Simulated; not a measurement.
# Te2Dy6Fe, PBE: a self-consistent calculation at fixed positions

Program: an electronic-structure code (development build), plane waves with its own PAW datasets. The cell matches entry 1525680 of the Crystallography Open Database, at 0.978 times its volume per atom.

## Input

Lengths are in Å, energies in eV and positions fractional. Keys for the starting density, mixing and convergence are left out.

```yaml
crystal:
  lattice:
    - [8.175629, 0.0, 0.0]
    - [-4.087815, 7.080307, 0.0]
    - [0.0, 0.0, 3.981301]
  atoms:
    - { symbol: Te, position: [0.3333, 0.6667, 0.0] }
    - { symbol: Te, position: [0.6667, 0.3333, 0.0] }
    - { symbol: Dy, position: [0.6011, 0.0, 0.5] }
    - { symbol: Dy, position: [0.3989, 0.3989, 0.5] }
    - { symbol: Dy, position: [0.0, 0.6011, 0.5] }
    - { symbol: Fe, position: [0.0, 0.0, 0.5] }
    - { symbol: Dy, position: [0.2385, 0.0, 0.0] }
    - { symbol: Dy, position: [0.7615, 0.7615, 0.0] }
    - { symbol: Dy, position: [0.0, 0.2385, 0.0] }
kpoints:
  mp_grid: { grid: [3, 3, 5], shift: [0.0, 0.0, 0.5] }
magnetization:
  spin_polarized: false
scf:
  occupations: { method: fermi_dirac }
  lower_state_search: "off"
hamiltonian:
  pseudopotentials: { kind: paw }
  xc: pbe
basis:
  ecutwfc: 420
```

## Result

- Free energy: -82057.2746 eV per cell, -9117.4750 eV per atom (its zero depends on the PAW datasets)
- Energy extrapolated to zero smearing: -82055.0941 eV per cell
- Valence electrons: 168
- k-points at the start of the run: 12
- Spin: not polarised

Electrons near each atom are the smooth valence density's integral over a sphere (radii in Å: Te 1.40, Dy 1.40, Fe 1.40). The spheres may overlap, only waves up to 11 Å⁻¹ are summed, and the values aren't ionic charges.

| Atom | Electrons |
|---|---|
| Te 1 | 14.28 |
| Te 2 | 14.28 |
| Dy 3 | 17.94 |
| Dy 4 | 17.94 |
| Dy 5 | 17.94 |
| Fe 6 | 15.66 |
| Dy 7 | 18.02 |
| Dy 8 | 18.02 |
| Dy 9 | 18.02 |

Long-wave Fourier components of the smooth valence density, as its integral over the cell times exp(-iG·r), in electrons:

| h k l | d, Å | Re | Im |
|---|---|---|---|
| 1 0 0 | 7.080 | 10.5 | 0.00 |
| 0 1 0 | 7.080 | 10.5 | 0.00 |
| 1 -1 0 | 7.080 | 10.5 | 0.00 |
| 1 1 0 | 4.088 | 3.97 | 4.44 |
| 2 -1 0 | 4.088 | 3.97 | -4.44 |
| 1 -2 0 | 4.088 | 3.97 | 4.44 |
| 0 0 1 | 3.981 | 9.90 | 0.00 |
| 2 0 0 | 3.540 | 10.4 | 0.00 |
| 0 2 0 | 3.540 | 10.4 | 0.00 |
| 2 -2 0 | 3.540 | 10.4 | 0.00 |
| 1 0 1 | 3.470 | 1.45 | 0.00 |
| 1 0 -1 | 3.470 | 1.45 | 0.00 |
| 0 1 1 | 3.470 | 1.45 | 0.00 |
| 0 1 -1 | 3.470 | 1.45 | 0.00 |

This state isn't known to be the ground state.
